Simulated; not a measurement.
# Na4Ag2Sb2, LDA: a self-consistent calculation at fixed positions

Program: an electronic-structure code (development build), plane waves with its own PAW datasets. The cell matches entry 7209348 of the Crystallography Open Database, at 1.047 times its volume per atom.

## Input

Lengths are in Å, energies in eV and positions fractional. Keys for the starting density, mixing and convergence are left out.

```yaml
crystal:
  lattice:
    - [4.71783, 4.012592, 0.0]
    - [4.71783, -4.012592, 0.0]
    - [0.0, 0.0, -5.862254]
  atoms:
    - { symbol: Na, position: [0.6752, 0.9706, 0.75] }
    - { symbol: Na, position: [0.3248, 0.0294, 0.25] }
    - { symbol: Na, position: [0.9706, 0.6752, 0.25] }
    - { symbol: Na, position: [0.0294, 0.3248, 0.75] }
    - { symbol: Ag, position: [0.5, 0.5, 0.0] }
    - { symbol: Ag, position: [0.5, 0.5, 0.5] }
    - { symbol: Sb, position: [0.2127, 0.7873, 0.75] }
    - { symbol: Sb, position: [0.7873, 0.2127, 0.25] }
kpoints:
  mp_grid: { grid: [3, 3, 3], shift: [0.5, 0.5, 0.0] }
magnetization:
  spin_polarized: false
scf:
  occupations: { method: gaussian, width: 0.0325 }
  lower_state_search: "off"
hamiltonian:
  pseudopotentials: { kind: paw }
  xc: lda
basis:
  ecutwfc: 420
```

## Result

- Free energy: -33456.7738 eV per cell, -4182.0967 eV per atom (its zero depends on the PAW datasets)
- Energy extrapolated to zero smearing: -33456.7738 eV per cell
- Valence electrons: 104
- k-points at the start of the run: 8
- Spin: not polarised

Electrons near each atom are the smooth valence density's integral over a sphere (radii in Å: Na 1.40, Ag 1.40, Sb 1.40). The spheres may overlap, only waves up to 11 Å⁻¹ are summed, and the values aren't ionic charges.

| Atom | Electrons |
|---|---|
| Na 1 | 8.22 |
| Na 2 | 8.22 |
| Na 3 | 8.22 |
| Na 4 | 8.22 |
| Ag 5 | 18.05 |
| Ag 6 | 18.05 |
| Sb 7 | 13.17 |
| Sb 8 | 13.17 |

Long-wave Fourier components of the smooth valence density, as its integral over the cell times exp(-iG·r), in electrons:

| h k l | d, Å | Re | Im |
|---|---|---|---|
| 0 1 0 | 6.113 | -19.5 | 0.00 |
| 1 0 0 | 6.113 | -19.5 | 0.00 |
| 1 1 0 | 4.718 | 37.0 | 0.00 |
| 0 1 1 | 4.231 | -11.4 | 0.00 |
| 0 1 -1 | 4.231 | 11.4 | 0.00 |
| 1 0 1 | 4.231 | 11.4 | 0.00 |
| 1 0 -1 | 4.231 | -11.4 | 0.00 |
| 1 -1 0 | 4.013 | 1.95 | 0.00 |
| 1 -1 1 | 3.311 | -17.7 | 0.00 |
| 1 -1 -1 | 3.311 | 17.7 | 0.00 |
| 0 2 0 | 3.057 | 14.1 | 0.00 |
| 2 0 0 | 3.057 | 14.1 | 0.00 |
| 0 0 2 | 2.931 | -18.8 | 0.00 |
| 1 2 0 | 2.928 | -36.2 | 0.00 |

This state isn't known to be the ground state.
